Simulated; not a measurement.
# Br2Li2O4H8, LDA: a self-consistent calculation at fixed positions

Program: an electronic-structure code (development build), plane waves with its own PAW datasets. The cell is a slab in vacuum. It was generated, and needn't be a real material.

## Input

Lengths are in Å, energies in eV and positions fractional. Keys for the starting density, mixing and convergence are left out.

```yaml
crystal:
  lattice:
    - [10.385475, 0.0, 0.0]
    - [-0.878688, -5.287913, 0.0]
    - [0.0, 0.0, 20.03040369]
  atoms:
    - { symbol: Br, position: [0.894974, 0.617573, 0.53340041] }
    - { symbol: Br, position: [0.533027, 0.783025, 0.49922246] }
    - { symbol: Li, position: [0.148804, 0.941431, 0.53808534] }
    - { symbol: Li, position: [0.280775, 0.474255, 0.50520027] }
    - { symbol: O, position: [0.21008, 0.768591, 0.45146609] }
    - { symbol: O, position: [0.676306, 0.289357, 0.4243549] }
    - { symbol: O, position: [0.093961, 0.231241, 0.48912506] }
    - { symbol: O, position: [0.343337, 0.176808, 0.55130236] }
    - { symbol: H, position: [0.286933, 0.85317, 0.42808316] }
    - { symbol: H, position: [0.606159, 0.21224, 0.44738744] }
    - { symbol: H, position: [0.058487, 0.362367, 0.50681913] }
    - { symbol: H, position: [0.37692, 0.059064, 0.53007923] }
    - { symbol: H, position: [0.073472, 0.23782, 0.43831206] }
    - { symbol: H, position: [0.815827, 0.833806, 0.43177599] }
    - { symbol: H, position: [0.680103, 0.069941, 0.5756451] }
    - { symbol: H, position: [0.751271, 0.35318, 0.46461224] }
kpoints:
  mp_grid: { grid: [2, 4, 1], shift: [0.0, 0.0, 0.0] }
magnetization:
  spin_polarized: false
scf:
  occupations: { method: fermi_dirac }
  lower_state_search: "off"
hamiltonian:
  pseudopotentials: { kind: paw }
  xc: lda
efield:
  axis: 3
  dipole_correction: true
  amplitude: 0.155
basis:
  ecutwfc: 420
```

## Result

- Free energy: -8132.0498 eV per cell, -508.2531 eV per atom (its zero depends on the PAW datasets)
- Energy extrapolated to zero smearing: -8131.9302 eV per cell
- Valence electrons: 52
- k-points at the start of the run: 6
- Spin: not polarised

Electrons near each atom are the smooth valence density's integral over a sphere (radii in Å: Br 1.40, Li 1.40, O 0.95, H 0.66). The spheres may overlap, only waves up to 11 Å⁻¹ are summed, and the values aren't ionic charges.

| Atom | Electrons |
|---|---|
| Br 1 | 5.90 |
| Br 2 | 5.83 |
| Li 3 | 2.81 |
| Li 4 | 2.81 |
| O 5 | 5.70 |
| O 6 | 5.86 |
| O 7 | 5.97 |
| O 8 | 5.78 |
| H 9 | 1.04 |
| H 10 | 1.23 |
| H 11 | 1.19 |
| H 12 | 1.32 |
| H 13 | 0.85 |
| H 14 | 0.34 |
| H 15 | 0.35 |
| H 16 | 0.71 |

Long-wave Fourier components of the smooth valence density, as its integral over the cell times exp(-iG·r), in electrons:

| h k l | d, Å | Re | Im |
|---|---|---|---|
| 0 0 1 | 20.030 | -49.4 | -1.99 |
| 1 0 0 | 10.245 | 0.20 | -7.34 |
| 0 0 2 | 10.015 | 42.1 | 3.34 |
| 1 0 1 | 9.121 | 1.33 | 7.91 |
| 1 0 -1 | 9.121 | -2.32 | 7.15 |
| 1 0 2 | 7.162 | -1.82 | -8.52 |
| 1 0 -2 | 7.162 | 4.44 | -7.41 |
| 0 0 3 | 6.677 | -31.8 | -3.64 |
| 1 0 3 | 5.594 | 1.18 | 8.69 |
| 1 0 -3 | 5.594 | -5.92 | 7.87 |
| 0 1 0 | 5.288 | 0.99 | -3.13 |
| 2 0 0 | 5.122 | -6.42 | -6.19 |
| 0 1 1 | 5.113 | -1.17 | 3.60 |
| 0 1 -1 | 5.113 | -0.61 | 1.74 |

This state isn't known to be the ground state.
